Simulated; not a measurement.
# Ir6Hf2B8, PBE: a self-consistent calculation at fixed positions

Program: an electronic-structure code (development build), plane waves with its own PAW datasets. The cell is a known structure type with other elements put in, then strained and with its atoms displaced. It was generated, and needn't be a real material.

## Input

Lengths are in Å, energies in eV and positions fractional. Keys for the starting density, mixing and convergence are left out.

```yaml
crystal:
  lattice:
    - [7.453457, 0.046085, -0.078609]
    - [-3.686818, 6.471349, 0.041531]
    - [-0.036316, 0.001188, 3.41192]
  atoms:
    - { symbol: Ir, position: [0.076875, 0.330909, 0.241229] }
    - { symbol: Ir, position: [0.743766, 0.075704, 0.738261] }
    - { symbol: Ir, position: [0.66982, 0.742647, 0.24442] }
    - { symbol: Ir, position: [0.921955, 0.660652, 0.764359] }
    - { symbol: Ir, position: [0.253192, 0.925088, 0.254793] }
    - { symbol: Ir, position: [0.338054, 0.263217, 0.737213] }
    - { symbol: Hf, position: [0.340315, 0.669387, 0.716293] }
    - { symbol: Hf, position: [0.673787, 0.335272, 0.239013] }
    - { symbol: B, position: [0.015394, 0.008393, 0.978704] }
    - { symbol: B, position: [0.001232, 0.993965, 0.499058] }
    - { symbol: B, position: [0.388471, 0.432784, 0.245061] }
    - { symbol: B, position: [0.953014, 0.388493, 0.742809] }
    - { symbol: B, position: [0.569513, 0.949355, 0.270393] }
    - { symbol: B, position: [0.606432, 0.558583, 0.760447] }
    - { symbol: B, position: [0.050011, 0.60387, 0.271813] }
    - { symbol: B, position: [0.44801, 0.053331, 0.751411] }
kpoints:
  mp_grid: { grid: [3, 3, 5], shift: [0.5, 0.5, 0.5] }
magnetization:
  spin_polarized: false
scf:
  occupations: { method: fermi_dirac }
  lower_state_search: "off"
hamiltonian:
  pseudopotentials: { kind: paw }
  xc: pbe
basis:
  ecutwfc: 420
```

## Result

- Free energy: -104308.4826 eV per cell, -6519.2802 eV per atom (its zero depends on the PAW datasets)
- Energy extrapolated to zero smearing: -104308.4135 eV per cell
- Valence electrons: 178
- k-points at the start of the run: 23
- Spin: not polarised

Electrons near each atom are the smooth valence density's integral over a sphere (radii in Å: Ir 1.40, Hf 1.40, B 1.15). The spheres may overlap, only waves up to 11 Å⁻¹ are summed, and the values aren't ionic charges.

| Atom | Electrons |
|---|---|
| Ir 1 | 16.69 |
| Ir 2 | 16.72 |
| Ir 3 | 16.67 |
| Ir 4 | 16.66 |
| Ir 5 | 16.55 |
| Ir 6 | 16.73 |
| Hf 7 | 24.31 |
| Hf 8 | 24.33 |
| B 9 | 3.25 |
| B 10 | 3.24 |
| B 11 | 3.55 |
| B 12 | 3.52 |
| B 13 | 3.56 |
| B 14 | 3.52 |
| B 15 | 3.47 |
| B 16 | 3.40 |

Long-wave Fourier components of the smooth valence density, as its integral over the cell times exp(-iG·r), in electrons:

| h k l | d, Å | Re | Im |
|---|---|---|---|
| 1 0 0 | 6.498 | -11.7 | 1.40 |
| 0 1 0 | 6.494 | -12.7 | -0.38 |
| 1 -1 0 | 6.429 | -11.4 | 0.44 |
| 1 1 0 | 3.764 | 9.26 | -1.99 |
| 2 -1 0 | 3.726 | 8.63 | -3.33 |
| 1 -2 0 | 3.724 | 9.11 | 0.18 |
| 0 0 1 | 3.411 | -3.08 | -0.21 |
| 2 0 0 | 3.249 | -29.6 | 1.20 |
| 0 2 0 | 3.247 | -28.9 | 0.81 |
| 2 -2 0 | 3.215 | -29.3 | 1.08 |
| 1 0 -1 | 3.043 | -13.4 | 6.51 |
| 1 -1 -1 | 3.037 | 18.4 | -5.06 |
| 0 1 1 | 3.021 | -17.0 | -2.92 |
| 0 1 -1 | 3.019 | 15.8 | -2.84 |

This state isn't known to be the ground state.
